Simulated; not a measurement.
# La4Pb2Zn10, a composed functional: a self-consistent calculation at fixed positions

Program: an electronic-structure code (development build), plane waves with its own PAW datasets. The cell is disordered. It was generated, and needn't be a real material.

## Input

Lengths are in Å, energies in eV and positions fractional. Keys for the starting density, mixing and convergence are left out.

```yaml
crystal:
  lattice:
    - [6.835938, -0.663114, 0.34961]
    - [-0.832486, 6.989456, 0.117579]
    - [0.984053, 0.904814, 7.763128]
  atoms:
    - { symbol: La, position: [0.328044, 0.462385, 0.751726] }
    - { symbol: La, position: [0.846488, 0.527626, 0.734022] }
    - { symbol: La, position: [0.501345, 0.799338, 0.022819] }
    - { symbol: La, position: [0.854945, 0.936964, 0.427205] }
    - { symbol: Pb, position: [0.272876, 0.496553, 0.360502] }
    - { symbol: Pb, position: [0.567815, 0.121473, 0.692729] }
    - { symbol: Zn, position: [0.232594, 0.85964, 0.674433] }
    - { symbol: Zn, position: [0.275838, 0.874172, 0.354463] }
    - { symbol: Zn, position: [0.313727, 0.224749, 0.161735] }
    - { symbol: Zn, position: [0.216239, 0.042708, 0.926246] }
    - { symbol: Zn, position: [0.008377, 0.677121, 0.048045] }
    - { symbol: Zn, position: [0.661621, 0.446733, 0.115743] }
    - { symbol: Zn, position: [0.549487, 0.168476, 0.360205] }
    - { symbol: Zn, position: [0.911701, 0.950773, 0.796721] }
    - { symbol: Zn, position: [0.913552, 0.365259, 0.287898] }
    - { symbol: Zn, position: [0.642015, 0.517506, 0.422399] }
kpoints:
  mp_grid: { grid: [3, 3, 3], shift: [0.0, 0.5, 0.5] }
magnetization:
  spin_polarized: false
scf:
  occupations: { method: fermi_dirac }
  lower_state_search: "off"
hamiltonian:
  pseudopotentials: { kind: paw }
  xc: { exchange: pbe, correlation: lyp }
basis:
  ecutwfc: 420
```

## Result

- Free energy: -81951.3284 eV per cell, -5121.9580 eV per atom (its zero depends on the PAW datasets)
- Energy extrapolated to zero smearing: -81951.1638 eV per cell
- Valence electrons: 192
- k-points at the start of the run: 14
- Spin: not polarised

Electrons near each atom are the smooth valence density's integral over a sphere (radii in Å: La 1.40, Pb 1.40, Zn 1.40). The spheres may overlap, only waves up to 11 Å⁻¹ are summed, and the values aren't ionic charges.

| Atom | Electrons |
|---|---|
| La 1 | 8.33 |
| La 2 | 8.35 |
| La 3 | 8.32 |
| La 4 | 8.28 |
| Pb 5 | 12.35 |
| Pb 6 | 12.36 |
| Zn 7 | 11.50 |
| Zn 8 | 11.43 |
| Zn 9 | 11.41 |
| Zn 10 | 11.51 |
| Zn 11 | 11.26 |
| Zn 12 | 11.56 |
| Zn 13 | 11.58 |
| Zn 14 | 11.37 |
| Zn 15 | 11.44 |
| Zn 16 | 11.56 |

Long-wave Fourier components of the smooth valence density, as its integral over the cell times exp(-iG·r), in electrons:

| h k l | d, Å | Re | Im |
|---|---|---|---|
| 0 0 1 | 7.677 | -5.79 | -13.2 |
| 0 1 0 | 6.795 | -0.28 | -1.98 |
| 1 0 0 | 6.593 | -11.2 | -11.1 |
| 1 0 1 | 5.562 | 11.0 | 2.78 |
| 0 1 1 | 5.535 | -13.9 | 31.6 |
| 1 -1 0 | 5.413 | -7.52 | -39.9 |
| 0 1 -1 | 4.735 | 17.7 | -21.6 |
| 1 0 -1 | 4.582 | 11.8 | -15.4 |
| 1 -1 1 | 4.498 | 11.4 | -5.20 |
| 1 -1 -1 | 4.354 | 14.4 | -15.5 |
| 1 1 0 | 4.256 | 10.0 | 1.96 |
| 1 1 1 | 4.133 | -24.8 | -4.89 |
| 0 0 2 | 3.838 | -21.3 | 17.3 |
| 1 0 2 | 3.637 | 0.82 | 7.78 |

This state isn't known to be the ground state.
